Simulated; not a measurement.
# Tm4Pt4, r2SCAN: a self-consistent calculation at fixed positions

Program: an electronic-structure code (development build), plane waves with its own PAW datasets. The cell is a known structure type with other elements put in, at an estimated volume. It was generated, and needn't be a real material.

## Input

Lengths are in Å, energies in eV and positions fractional. Keys for the starting density, mixing and convergence are left out.

```yaml
crystal:
  lattice:
    - [6.92387446, 0.0, 0.0]
    - [0.0, 4.49314165, 0.0]
    - [0.0, 0.0, 5.58793828]
  atoms:
    - { symbol: Tm, position: [0.185, 0.25, 0.144] }
    - { symbol: Tm, position: [0.315, 0.75, 0.644] }
    - { symbol: Tm, position: [0.685, 0.25, 0.356] }
    - { symbol: Tm, position: [0.815, 0.75, 0.856] }
    - { symbol: Pt, position: [0.04, 0.25, 0.653] }
    - { symbol: Pt, position: [0.46, 0.75, 0.153] }
    - { symbol: Pt, position: [0.54, 0.25, 0.847] }
    - { symbol: Pt, position: [0.96, 0.75, 0.347] }
kpoints:
  mp_grid: { grid: [3, 4, 3], shift: [0.0, 0.0, 0.5] }
magnetization:
  spin_polarized: false
scf:
  occupations: { method: fermi_dirac }
  lower_state_search: standard
hamiltonian:
  pseudopotentials: { kind: paw }
  xc: r2scan
basis:
  ecutwfc: 500
```

## Result

- Free energy: -101844.5760 eV per cell, -12730.5720 eV per atom (its zero depends on the PAW datasets)
- Energy extrapolated to zero smearing: -101843.9308 eV per cell
- Valence electrons: 164
- k-points at the start of the run: 19 (the crystal's symmetry wasn't imposed)
- Spin: not polarised

Electrons near each atom are the smooth valence density's integral over a sphere (radii in Å: Tm 1.40, Pt 1.40). The spheres may overlap, only waves up to 11 Å⁻¹ are summed, and the values aren't ionic charges.

| Atom | Electrons |
|---|---|
| Tm 1 | 20.93 |
| Tm 2 | 20.93 |
| Tm 3 | 20.93 |
| Tm 4 | 20.93 |
| Pt 5 | 17.08 |
| Pt 6 | 17.08 |
| Pt 7 | 17.08 |
| Pt 8 | 17.08 |

Long-wave Fourier components of the smooth valence density, as its integral over the cell times exp(-iG·r), in electrons:

| h k l | d, Å | Re | Im |
|---|---|---|---|
| 1 0 1 | 4.348 | -12.9 | 0.00 |
| 1 0 -1 | 4.348 | -12.9 | 0.00 |
| 0 1 1 | 3.502 | -12.9 | 0.00 |
| 0 1 -1 | 3.502 | 12.9 | 0.00 |
| 2 0 0 | 3.462 | -3.43 | 0.00 |
| 1 1 1 | 3.125 | -30.2 | 0.00 |
| 1 1 -1 | 3.125 | -30.2 | 0.00 |
| 1 -1 1 | 3.125 | 30.2 | 0.00 |
| 1 -1 -1 | 3.125 | 30.2 | 0.00 |
| 2 0 1 | 2.943 | -18.8 | 0.00 |
| 2 0 -1 | 2.943 | 18.8 | 0.00 |
| 0 0 2 | 2.794 | -28.5 | 0.00 |
| 2 1 0 | 2.742 | -62.9 | 0.00 |
| 2 -1 0 | 2.742 | 62.8 | 0.00 |

This state isn't known to be the ground state.
